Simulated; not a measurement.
# Cu2Ir4S8, PBE: a self-consistent calculation at fixed positions

Program: an electronic-structure code (development build), plane waves with its own PAW datasets. The cell is a slab in vacuum. It was generated, and needn't be a real material.

## Input

Lengths are in Å, energies in eV and positions fractional. Keys for the starting density, mixing and convergence are left out.

```yaml
crystal:
  lattice:
    - [6.800179, 0.0, 0.0]
    - [0.118592, -6.936606, 0.0]
    - [0.0, 0.0, 22.80272803]
  atoms:
    - { symbol: Cu, position: [0.445966, 0.439392, 0.59064759] }
    - { symbol: Cu, position: [0.447564, 0.958704, 0.4753318] }
    - { symbol: Ir, position: [0.963426, 0.195085, 0.52797123] }
    - { symbol: Ir, position: [0.685341, 0.444905, 0.42178672] }
    - { symbol: Ir, position: [0.959689, 0.691422, 0.53581932] }
    - { symbol: Ir, position: [0.20831, 0.434709, 0.41653318] }
    - { symbol: S, position: [0.450624, 0.695537, 0.40935241] }
    - { symbol: S, position: [0.723007, 0.449207, 0.51906529] }
    - { symbol: S, position: [0.437055, 0.200737, 0.4105316] }
    - { symbol: S, position: [0.181778, 0.449575, 0.52159212] }
    - { symbol: S, position: [0.948886, 0.203626, 0.42855745] }
    - { symbol: S, position: [0.716691, 0.960628, 0.53838569] }
    - { symbol: S, position: [0.932075, 0.684543, 0.42704189] }
    - { symbol: S, position: [0.198187, 0.947012, 0.53153968] }
kpoints:
  mp_grid: { grid: [3, 3, 1], shift: [0.0, 0.5, 0.0] }
magnetization:
  spin_polarized: false
scf:
  occupations: { method: fermi_dirac }
hamiltonian:
  pseudopotentials: { kind: paw }
  xc: pbe
basis:
  ecutwfc: 420
```

## Result

- Free energy: -68206.1681 eV per cell, -4871.8691 eV per atom (its zero depends on the PAW datasets)
- Energy extrapolated to zero smearing: -68205.9909 eV per cell
- Valence electrons: 154
- k-points at the start of the run: 5
- Spin: not polarised

Electrons near each atom are the smooth valence density's integral over a sphere (radii in Å: Cu 1.40, Ir 1.40, S 1.32). The spheres may overlap, only waves up to 11 Å⁻¹ are summed, and the values aren't ionic charges.

| Atom | Electrons |
|---|---|
| Cu 1 | 18.08 |
| Cu 2 | 18.85 |
| Ir 3 | 16.20 |
| Ir 4 | 16.11 |
| Ir 5 | 16.02 |
| Ir 6 | 16.00 |
| S 7 | 5.32 |
| S 8 | 5.60 |
| S 9 | 5.51 |
| S 10 | 5.61 |
| S 11 | 5.43 |
| S 12 | 5.36 |
| S 13 | 5.26 |
| S 14 | 5.50 |

Long-wave Fourier components of the smooth valence density, as its integral over the cell times exp(-iG·r), in electrons:

| h k l | d, Å | Re | Im |
|---|---|---|---|
| 0 0 1 | 22.803 | -141 | -9.92 |
| 0 0 2 | 11.401 | 106 | 15.3 |
| 0 0 3 | 7.601 | -59.6 | -13.9 |
| 0 1 0 | 6.937 | -28.2 | -13.8 |
| 1 0 0 | 6.799 | -4.68 | -4.46 |
| 0 1 1 | 6.636 | 20.0 | 14.5 |
| 0 1 -1 | 6.636 | 24.1 | 8.47 |
| 1 0 1 | 6.516 | 1.47 | 4.68 |
| 1 0 -1 | 6.516 | 2.29 | 1.67 |
| 0 1 2 | 5.926 | -2.30 | -10.2 |
| 0 1 -2 | 5.926 | -9.52 | -0.62 |
| 1 0 2 | 5.840 | 6.18 | -4.20 |
| 1 0 -2 | 5.840 | 4.35 | 4.33 |
| 0 0 4 | 5.701 | 16.1 | 6.46 |

This state isn't known to be the ground state.
